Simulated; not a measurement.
# Yb4Sn2S8, a composed functional: a self-consistent calculation at fixed positions

Program: an electronic-structure code (development build), plane waves with its own PAW datasets. The cell is a known structure type with other elements put in, at an estimated volume. It was generated, and needn't be a real material.

## Input

Lengths are in Å, energies in eV and positions fractional. Keys for the starting density, mixing and convergence are left out.

```yaml
crystal:
  lattice:
    - [-9.801736, 0.0, 0.0]
    - [0.0, -5.064934, 3.55798]
    - [0.0, 5.064934, 3.55798]
  atoms:
    - { symbol: Yb, position: [0.0, 0.20747, 0.20747] }
    - { symbol: Yb, position: [0.5, 0.20747, 0.20747] }
    - { symbol: Yb, position: [0.75, 0.47938, 0.85786] }
    - { symbol: Yb, position: [0.25, 0.85786, 0.47938] }
    - { symbol: Sn, position: [0.75, 0.90394, 0.45694] }
    - { symbol: Sn, position: [0.25, 0.45694, 0.90394] }
    - { symbol: S, position: [0.9438, 0.09856, 0.64564] }
    - { symbol: S, position: [0.0562, 0.64564, 0.09856] }
    - { symbol: S, position: [0.5562, 0.09856, 0.64564] }
    - { symbol: S, position: [0.4438, 0.64564, 0.09856] }
    - { symbol: S, position: [0.75, 0.5092, 0.3848] }
    - { symbol: S, position: [0.25, 0.3848, 0.5092] }
    - { symbol: S, position: [0.75, 0.9522, 0.0936] }
    - { symbol: S, position: [0.25, 0.0936, 0.9522] }
kpoints:
  mp_grid: { grid: [2, 3, 3], shift: [0.0, 0.5, 0.5] }
magnetization:
  spin_polarized: false
scf:
  occupations: { method: fermi_dirac }
  lower_state_search: "off"
hamiltonian:
  pseudopotentials: { kind: paw }
  xc: { exchange: { rpw86: 0.17, rpbe: 0.83 }, correlation: vwn5 }
basis:
  ecutwfc: 420
```

## Result

- Free energy: -75204.8829 eV per cell, -5371.7773 eV per atom (its zero depends on the PAW datasets)
- Energy extrapolated to zero smearing: -75204.8335 eV per cell
- Valence electrons: 172
- k-points at the start of the run: 8
- Spin: not polarised

Electrons near each atom are the smooth valence density's integral over a sphere (radii in Å: Yb 1.40, Sn 1.40, S 1.32). The spheres may overlap, only waves up to 11 Å⁻¹ are summed, and the values aren't ionic charges.

| Atom | Electrons |
|---|---|
| Yb 1 | 22.00 |
| Yb 2 | 22.00 |
| Yb 3 | 22.01 |
| Yb 4 | 22.01 |
| Sn 5 | 12.58 |
| Sn 6 | 12.58 |
| S 7 | 5.45 |
| S 8 | 5.45 |
| S 9 | 5.45 |
| S 10 | 5.45 |
| S 11 | 5.48 |
| S 12 | 5.48 |
| S 13 | 5.52 |
| S 14 | 5.52 |

Long-wave Fourier components of the smooth valence density, as its integral over the cell times exp(-iG·r), in electrons:

| h k l | d, Å | Re | Im |
|---|---|---|---|
| 0 0 1 | 5.823 | 4.07 | -25.7 |
| 0 1 0 | 5.823 | 4.07 | -25.7 |
| 0 1 -1 | 5.065 | -14.9 | 0.00 |
| 1 0 1 | 5.006 | -6.44 | 9.24 |
| 1 0 -1 | 5.006 | 6.44 | 9.24 |
| 1 1 0 | 5.006 | 6.44 | -9.24 |
| 1 -1 0 | 5.006 | -6.44 | -9.24 |
| 2 0 0 | 4.901 | -26.1 | 0.00 |
| 1 1 -1 | 4.500 | -19.4 | 0.00 |
| 1 -1 1 | 4.500 | 19.4 | 0.00 |
| 2 0 1 | 3.749 | 18.8 | -46.0 |
| 2 0 -1 | 3.749 | 18.8 | 46.0 |
| 2 1 0 | 3.749 | 18.8 | -46.0 |
| 2 -1 0 | 3.749 | 18.8 | 46.0 |

This state isn't known to be the ground state.
